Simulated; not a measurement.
# Ti3Cd, r2SCAN: a self-consistent calculation at fixed positions

Program: an electronic-structure code (development build), plane waves with its own PAW datasets. The cell is a known structure type with other elements put in, at an estimated volume. It was generated, and needn't be a real material.

## Input

Lengths are in Å, energies in eV and positions fractional. Keys for the starting density, mixing and convergence are left out.

```yaml
crystal:
  lattice:
    - [4.189453, 0.0, 0.0]
    - [0.0, 4.189453, 0.0]
    - [0.0, 0.0, 4.189453]
  atoms:
    - { symbol: Ti, position: [0.0, 0.5, 0.5] }
    - { symbol: Ti, position: [0.5, 0.0, 0.5] }
    - { symbol: Ti, position: [0.5, 0.5, 0.0] }
    - { symbol: Cd, position: [0.0, 0.0, 0.0] }
kpoints:
  mp_grid: { grid: [4, 4, 4], shift: [0.5, 0.5, 0.5] }
magnetization:
  spin_polarized: false
scf:
  occupations: { method: fermi_dirac }
  lower_state_search: "off"
hamiltonian:
  pseudopotentials: { kind: paw }
  xc: r2scan
basis:
  ecutwfc: 500
```

## Result

- Free energy: -15781.2048 eV per cell, -3945.3012 eV per atom (its zero depends on the PAW datasets)
- Energy extrapolated to zero smearing: -15781.1122 eV per cell
- Valence electrons: 56
- k-points at the start of the run: 4
- Spin: not polarised

Electrons near each atom are the smooth valence density's integral over a sphere (radii in Å: Ti 1.40, Cd 1.40). The spheres may overlap, only waves up to 11 Å⁻¹ are summed, and the values aren't ionic charges.

| Atom | Electrons |
|---|---|
| Ti 1 | 10.77 |
| Ti 2 | 10.77 |
| Ti 3 | 10.77 |
| Cd 4 | 19.06 |

Long-wave Fourier components of the smooth valence density, as its integral over the cell times exp(-iG·r), in electrons:

| h k l | d, Å | Re | Im |
|---|---|---|---|
| 0 0 1 | 4.189 | 7.03 | 0.00 |
| 0 1 0 | 4.189 | 7.03 | 0.00 |
| 1 0 0 | 4.189 | 7.03 | 0.00 |
| 0 1 1 | 2.962 | 6.26 | 0.00 |
| 0 1 -1 | 2.962 | 6.26 | 0.00 |
| 1 0 1 | 2.962 | 6.26 | 0.00 |
| 1 0 -1 | 2.962 | 6.26 | 0.00 |
| 1 1 0 | 2.962 | 6.26 | 0.00 |
| 1 -1 0 | 2.962 | 6.26 | 0.00 |
| 1 1 1 | 2.419 | 29.1 | 0.00 |
| 1 1 -1 | 2.419 | 29.1 | 0.00 |
| 1 -1 1 | 2.419 | 29.1 | 0.00 |
| 1 -1 -1 | 2.419 | 29.1 | 0.00 |
| 0 0 2 | 2.095 | 25.0 | 0.00 |

This state isn't known to be the ground state.
